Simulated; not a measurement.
# Li2Br4Rb2, r2SCAN: a self-consistent calculation at fixed positions

Program: an electronic-structure code (development build), plane waves with its own PAW datasets. The cell is strained, with displaced atoms. It was generated, and needn't be a real material.

## Input

Lengths are in Å, energies in eV and positions fractional. Keys for the starting density, mixing and convergence are left out.

```yaml
crystal:
  lattice:
    - [-0.16086, 4.436354, -0.06002]
    - [7.595295, -2.496843, 0.010424]
    - [0.019829, 0.105269, -7.666404]
  atoms:
    - { symbol: Li, position: [0.095985, 0.210364, 0.237697] }
    - { symbol: Li, position: [0.892554, 0.796907, 0.754213] }
    - { symbol: Br, position: [0.991368, 0.998015, 0.996751] }
    - { symbol: Br, position: [0.994011, 0.991032, 0.494832] }
    - { symbol: Br, position: [0.302296, 0.615872, 0.743878] }
    - { symbol: Br, position: [0.69332, 0.396784, 0.254074] }
    - { symbol: Rb, position: [0.631421, 0.252075, 0.759029] }
    - { symbol: Rb, position: [0.383706, 0.754684, 0.249181] }
kpoints:
  mp_grid: { grid: [4, 3, 3], shift: [0.0, 0.5, 0.5] }
magnetization:
  spin_polarized: false
scf:
  occupations: { method: fermi_dirac, width: 0.0304 }
  lower_state_search: "off"
hamiltonian:
  pseudopotentials: { kind: paw }
  xc: r2scan
basis:
  ecutwfc: 500
```

## Result

- Free energy: -18152.5205 eV per cell, -2269.0651 eV per atom (its zero depends on the PAW datasets)
- Energy extrapolated to zero smearing: -18152.5205 eV per cell
- Valence electrons: 52
- k-points at the start of the run: 19
- Spin: not polarised

Electrons near each atom are the smooth valence density's integral over a sphere (radii in Å: Li 1.40, Br 1.40, Rb 1.40). The spheres may overlap, only waves up to 11 Å⁻¹ are summed, and the values aren't ionic charges.

| Atom | Electrons |
|---|---|
| Li 1 | 2.67 |
| Li 2 | 2.77 |
| Br 3 | 6.18 |
| Br 4 | 6.16 |
| Br 5 | 6.12 |
| Br 6 | 6.12 |
| Rb 7 | 7.45 |
| Rb 8 | 7.46 |

Long-wave Fourier components of the smooth valence density, as its integral over the cell times exp(-iG·r), in electrons:

| h k l | d, Å | Re | Im |
|---|---|---|---|
| 0 0 1 | 7.664 | 0.31 | -0.08 |
| 0 1 0 | 7.500 | 4.33 | 0.80 |
| 0 1 1 | 5.378 | 2.28 | -0.73 |
| 0 1 -1 | 5.343 | -1.63 | -0.79 |
| 1 -1 0 | 4.332 | 1.22 | 0.35 |
| 1 0 0 | 4.163 | 1.19 | 0.88 |
| 0 0 2 | 3.832 | -14.7 | 0.69 |
| 1 -1 1 | 3.813 | 2.18 | -0.41 |
| 0 2 0 | 3.750 | -4.26 | 1.04 |
| 1 -1 -1 | 3.732 | -2.22 | 0.58 |
| 1 0 1 | 3.702 | -2.11 | 0.60 |
| 1 0 -1 | 3.616 | 2.21 | -0.08 |
| 1 -2 0 | 3.442 | 19.0 | 0.26 |
| 0 1 2 | 3.422 | 12.2 | 0.39 |

This state isn't known to be the ground state.
